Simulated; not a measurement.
# Al3F9, PBE: a self-consistent calculation at fixed positions

Program: an electronic-structure code (development build), plane waves with its own PAW datasets. The cell is strained, with displaced atoms. It was generated, and needn't be a real material.

## Input

Lengths are in Å, energies in eV and positions fractional. Keys for the starting density, mixing and convergence are left out.

```yaml
crystal:
  lattice:
    - [4.921407, -0.032289, 0.001175]
    - [-2.488666, 4.277906, -0.031356]
    - [0.00149, -0.045041, 6.422467]
  atoms:
    - { symbol: Al, position: [0.010177, 0.027614, 0.989683] }
    - { symbol: Al, position: [0.342691, 0.662828, 0.669387] }
    - { symbol: Al, position: [0.65916, 0.311534, 0.351886] }
    - { symbol: F, position: [0.656564, 0.661175, 0.510435] }
    - { symbol: F, position: [0.325174, 0.015218, 0.509732] }
    - { symbol: F, position: [0.996654, 0.329921, 0.489309] }
    - { symbol: F, position: [0.169309, 0.843376, 0.177598] }
    - { symbol: F, position: [0.183821, 0.356465, 0.170093] }
    - { symbol: F, position: [0.6449, 0.804384, 0.164798] }
    - { symbol: F, position: [0.802879, 0.172001, 0.833471] }
    - { symbol: F, position: [0.340671, 0.162147, 0.830906] }
    - { symbol: F, position: [0.839569, 0.673315, 0.832069] }
kpoints:
  mp_grid: { grid: [4, 4, 3], shift: [0.0, 0.5, 0.0] }
magnetization:
  spin_polarized: false
scf:
  occupations: { method: fermi_dirac }
  lower_state_search: "off"
hamiltonian:
  pseudopotentials: { kind: paw }
  xc: pbe
basis:
  ecutwfc: 420
```

## Result

- Free energy: -8892.7237 eV per cell, -741.0603 eV per atom (its zero depends on the PAW datasets)
- Energy extrapolated to zero smearing: -8892.7168 eV per cell
- Valence electrons: 72
- k-points at the start of the run: 24
- Spin: not polarised

Electrons near each atom are the smooth valence density's integral over a sphere (radii in Å: Al 1.40, F 0.96). The spheres may overlap, only waves up to 11 Å⁻¹ are summed, and the values aren't ionic charges.

| Atom | Electrons |
|---|---|
| Al 1 | 4.48 |
| Al 2 | 1.82 |
| Al 3 | 2.16 |
| F 4 | 6.73 |
| F 5 | 6.72 |
| F 6 | 6.73 |
| F 7 | 6.70 |
| F 8 | 6.73 |
| F 9 | 6.69 |
| F 10 | 6.72 |
| F 11 | 6.76 |
| F 12 | 6.73 |

Long-wave Fourier components of the smooth valence density, as the integral over the cell of the density times exp(-iG·r), in electrons:

| h k l | d, Å | Re | Im |
|---|---|---|---|
| 0 0 1 | 6.422 | -0.36 | 0.40 |
| 1 -1 0 | 4.286 | 6.20 | -1.28 |
| 0 1 0 | 4.261 | 5.35 | -0.10 |
| 1 0 0 | 4.238 | 3.89 | -0.60 |
| 1 -1 1 | 3.577 | 12.4 | -0.69 |
| 0 1 -1 | 3.574 | -4.89 | -0.58 |
| 1 -1 -1 | 3.553 | -6.79 | 0.90 |
| 1 0 -1 | 3.548 | 12.4 | 1.13 |
| 0 1 1 | 3.528 | 11.6 | 2.58 |
| 1 0 1 | 3.526 | -6.97 | -0.23 |
| 0 0 2 | 3.211 | -0.77 | -0.23 |
| 0 1 -2 | 2.582 | -11.4 | -1.99 |
| 1 -1 2 | 2.579 | 6.26 | -1.32 |
| 1 0 -2 | 2.568 | 6.30 | -1.06 |

This state isn't known to be the ground state.
